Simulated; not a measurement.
# As2Pt2La2, r2SCAN: a self-consistent calculation at fixed positions

Program: an electronic-structure code (development build), plane waves with its own PAW datasets. The cell is a known structure type with other elements put in, at an estimated volume, with no exact symmetry. It was generated, and needn't be a real material.

## Input

Lengths are in Å, energies in eV and positions fractional. Keys for the starting density, mixing and convergence are left out.

```yaml
crystal:
  lattice:
    - [0.01150509, 4.19136861, -0.08777924]
    - [4.19488212, 0.01150509, -0.11537179]
    - [2.30916627, 2.25814731, -7.2861653]
  atoms:
    - { symbol: As, position: [0.011969, 0.990736, 0.005098] }
    - { symbol: As, position: [0.793106, 0.248561, 0.504434] }
    - { symbol: Pt, position: [0.150108, 0.183939, 0.674997] }
    - { symbol: Pt, position: [0.94274, 0.43248, 0.153954] }
    - { symbol: La, position: [0.575862, 0.570078, 0.833152] }
    - { symbol: La, position: [0.300603, 0.840088, 0.344843] }
kpoints:
  mp_grid: { grid: [5, 5, 3], shift: [0.0, 0.0, 0.0] }
magnetization:
  spin_polarized: false
scf:
  occupations: { method: fermi_dirac, width: 0.0263 }
  lower_state_search: "off"
hamiltonian:
  pseudopotentials: { kind: paw }
  xc: r2scan
basis:
  ecutwfc: 500
```

## Result

- Free energy: -47339.6403 eV per cell, -7889.9401 eV per atom (its zero depends on the PAW datasets)
- Energy extrapolated to zero smearing: -47339.6375 eV per cell
- Valence electrons: 88
- k-points at the start of the run: 38
- Spin: not polarised

Electrons near each atom are the smooth valence density's integral over a sphere (radii in Å: As 1.40, Pt 1.40, La 1.40). The spheres may overlap, only waves up to 11 Å⁻¹ are summed, and the values aren't ionic charges.

| Atom | Electrons |
|---|---|
| As 1 | 14.78 |
| As 2 | 14.65 |
| Pt 3 | 17.41 |
| Pt 4 | 17.39 |
| La 5 | 8.26 |
| La 6 | 8.25 |

Long-wave Fourier components of the smooth valence density, as the integral over the cell of the density times exp(-iG·r), in electrons:

| h k l | d, Å | Re | Im |
|---|---|---|---|
| 0 0 1 | 7.171 | 1.31 | 1.40 |
| 0 1 1 | 4.084 | 6.53 | 20.7 |
| 1 0 1 | 4.067 | 16.8 | -6.85 |
| 1 0 0 | 3.975 | 28.3 | 1.45 |
| 0 1 0 | 3.962 | 2.88 | -21.4 |
| 0 0 2 | 3.586 | 6.00 | -13.9 |
| 0 1 2 | 3.242 | -6.08 | -0.17 |
| 1 0 2 | 3.219 | 6.85 | -7.24 |
| 1 0 -1 | 3.086 | 3.26 | 4.01 |
| 0 1 -1 | 3.067 | -7.81 | 4.82 |
| 1 1 1 | 2.968 | 0.53 | 3.89 |
| 1 -1 0 | 2.957 | 0.18 | 3.35 |
| 1 1 2 | 2.812 | 13.5 | 21.3 |
| 1 -1 -1 | 2.743 | 13.9 | -26.0 |

This state isn't known to be the ground state.
